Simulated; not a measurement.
# V4O12Mg2, PBE +U: a self-consistent calculation at fixed positions

Program: an electronic-structure code (development build), plane waves with its own PAW datasets. The cell matches entry 1522587 of the Crystallography Open Database, at 1.001 times its volume per atom.

## Input

Lengths are in Å, energies in eV and positions fractional. Keys for the starting density, mixing and convergence are left out.

```yaml
crystal:
  lattice:
    - [9.28140081, 0.0, 0.0]
    - [0.0, 3.50290609, 0.0]
    - [2.49704591, 0.0, -6.25256734]
  atoms:
    - { symbol: V, position: [0.30514, 0.5, 0.6564] }
    - { symbol: V, position: [0.80514, 0.0, 0.6564] }
    - { symbol: V, position: [0.19486, 0.0, 0.3436] }
    - { symbol: V, position: [0.69486, 0.5, 0.3436] }
    - { symbol: O, position: [0.4607, 0.5, 0.7236] }
    - { symbol: O, position: [0.9607, 0.0, 0.7236] }
    - { symbol: O, position: [0.0393, 0.0, 0.2764] }
    - { symbol: O, position: [0.5393, 0.5, 0.2764] }
    - { symbol: Mg, position: [0.0, 0.0, 0.0] }
    - { symbol: Mg, position: [0.5, 0.5, 0.0] }
    - { symbol: O, position: [0.193, 0.5, 0.4348] }
    - { symbol: O, position: [0.693, 0.0, 0.4348] }
    - { symbol: O, position: [0.307, 0.0, 0.5652] }
    - { symbol: O, position: [0.807, 0.5, 0.5652] }
    - { symbol: O, position: [0.1517, 0.5, 0.8867] }
    - { symbol: O, position: [0.6517, 0.0, 0.8867] }
    - { symbol: O, position: [0.3483, 0.0, 0.1133] }
    - { symbol: O, position: [0.8483, 0.5, 0.1133] }
kpoints:
  mp_grid: { grid: [2, 5, 3], shift: [0.5, 0.0, 0.0] }
magnetization:
  spin_polarized: false
scf:
  occupations: { method: fermi_dirac, width: 0.0352 }
hamiltonian:
  pseudopotentials: { kind: paw }
  xc: pbe
  hubbard:
    projectors: all-electron-ortho-atomic
    sites: [{ species: V, l: d, u_eff: 5.07 }]
basis:
  ecutwfc: 420
```

## Result

- Free energy: -22298.8627 eV per cell, -1238.8257 eV per atom (its zero depends on the PAW datasets)
- Energy extrapolated to zero smearing: -22298.8627 eV per cell
- Valence electrons: 144
- k-points at the start of the run: 9
- Spin: not polarised

Electrons near each atom are the smooth valence density's integral over a sphere (radii in Å: V 1.40, O 0.95, Mg 1.40). The spheres may overlap, only waves up to 11 Å⁻¹ are summed, and the values aren't ionic charges.

| Atom | Electrons |
|---|---|
| V 1 | 14.35 |
| V 2 | 14.35 |
| V 3 | 14.35 |
| V 4 | 14.35 |
| O 5 | 5.75 |
| O 6 | 5.75 |
| O 7 | 5.75 |
| O 8 | 5.75 |
| Mg 9 | 9.33 |
| Mg 10 | 9.33 |
| O 11 | 5.80 |
| O 12 | 5.80 |
| O 13 | 5.80 |
| O 14 | 5.80 |
| O 15 | 5.75 |
| O 16 | 5.75 |
| O 17 | 5.75 |
| O 18 | 5.75 |

Eigenvalues of the Hubbard occupation matrices (for one spin):

- V 1 3d: 0.24 0.29 0.30 0.36 0.38
- V 2 3d: 0.24 0.29 0.30 0.36 0.38
- V 3 3d: 0.24 0.29 0.30 0.36 0.38
- V 4 3d: 0.24 0.29 0.30 0.36 0.38

Long-wave Fourier components of the smooth valence density, as its integral over the cell times exp(-iG·r), in electrons:

| h k l | d, Å | Re | Im |
|---|---|---|---|
| 0 0 1 | 6.253 | -14.6 | 0.00 |
| 2 0 1 | 4.390 | 15.8 | 0.00 |
| 2 0 0 | 4.310 | -18.5 | 0.00 |
| 1 1 0 | 3.245 | 26.7 | 0.00 |
| 1 -1 0 | 3.245 | 26.7 | 0.00 |
| 2 0 2 | 3.145 | 47.1 | 0.00 |
| 0 0 2 | 3.126 | -0.81 | 0.00 |
| 1 1 1 | 3.060 | -29.9 | 0.00 |
| 1 -1 1 | 3.060 | -29.9 | 0.00 |
| 2 0 -1 | 3.058 | 53.1 | 0.00 |
| 1 1 -1 | 2.729 | 33.9 | 0.00 |
| 1 -1 -1 | 2.729 | 33.9 | 0.00 |
| 1 1 2 | 2.427 | -7.37 | 0.00 |
| 1 -1 2 | 2.427 | -7.37 | 0.00 |

This state isn't known to be the ground state.
